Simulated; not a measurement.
# N6Ti2Co2, r2SCAN: a self-consistent calculation at fixed positions

Program: an electronic-structure code (development build), plane waves with its own PAW datasets. The cell is a known structure type with other elements put in, at an estimated volume. It was generated, and needn't be a real material.

## Input

Lengths are in Å, energies in eV and positions fractional. Keys for the starting density, mixing and convergence are left out.

```yaml
crystal:
  lattice:
    - [2.360306, -4.550573, 0.0]
    - [0.0, 2.887408, -4.235753]
    - [3.206511, 4.550573, 0.0]
  atoms:
    - { symbol: "N", position: [0.49, 0.72, 0.64] }
    - { symbol: "N", position: [0.28, 0.13, 0.64] }
    - { symbol: "N", position: [0.87, 0.51, 0.64] }
    - { symbol: "N", position: [0.51, 0.28, 0.36] }
    - { symbol: "N", position: [0.72, 0.87, 0.36] }
    - { symbol: "N", position: [0.13, 0.49, 0.36] }
    - { symbol: Ti, position: [0.151, 0.849, 0.453] }
    - { symbol: Ti, position: [0.849, 0.151, 0.547] }
    - { symbol: Co, position: [0.35, 0.65, 0.05] }
    - { symbol: Co, position: [0.65, 0.35, 0.95] }
kpoints:
  mp_grid: { grid: [4, 4, 4], shift: [0.0, 0.0, 0.5] }
magnetization:
  spin_polarized: false
scf:
  occupations: { method: fermi_dirac }
  lower_state_search: "off"
hamiltonian:
  pseudopotentials: { kind: paw }
  xc: r2scan
basis:
  ecutwfc: 500
```

## Result

- Free energy: -17571.8390 eV per cell, -1757.1839 eV per atom (its zero depends on the PAW datasets)
- Energy extrapolated to zero smearing: -17571.7029 eV per cell
- Valence electrons: 88
- k-points at the start of the run: 12
- Spin: not polarised

Electrons near each atom are the smooth valence density's integral over a sphere (radii in Å: N 1.02, Ti 1.40, Co 1.39). The spheres may overlap, only waves up to 11 Å⁻¹ are summed, and the values aren't ionic charges.

| Atom | Electrons |
|---|---|
| N 1 | 4.82 |
| N 2 | 4.82 |
| N 3 | 4.82 |
| N 4 | 4.82 |
| N 5 | 4.82 |
| N 6 | 4.82 |
| Ti 7 | 12.53 |
| Ti 8 | 12.53 |
| Co 9 | 16.37 |
| Co 10 | 16.37 |

Long-wave Fourier components of the smooth valence density, as its integral over the cell times exp(-iG·r), in electrons:

| h k l | d, Å | Re | Im |
|---|---|---|---|
| 0 0 1 | 4.715 | -6.40 | 0.00 |
| 1 -1 -1 | 4.236 | -10.5 | 0.00 |
| 0 1 0 | 4.236 | -10.5 | 0.00 |
| 1 0 0 | 4.236 | -10.5 | 0.00 |
| 1 0 -1 | 3.760 | -13.6 | 0.00 |
| 1 -1 0 | 3.760 | -13.6 | 0.00 |
| 0 1 1 | 3.760 | -13.6 | 0.00 |
| 0 1 -1 | 2.766 | -26.9 | 0.00 |
| 1 0 1 | 2.766 | -26.9 | 0.00 |
| 1 -1 -2 | 2.766 | -26.9 | 0.00 |
| 1 1 0 | 2.563 | 27.8 | 0.00 |
| 2 -1 -1 | 2.563 | 27.8 | 0.00 |
| 1 -2 -1 | 2.563 | 27.8 | 0.00 |
| 0 1 2 | 2.386 | 2.92 | 0.00 |

This state isn't known to be the ground state.
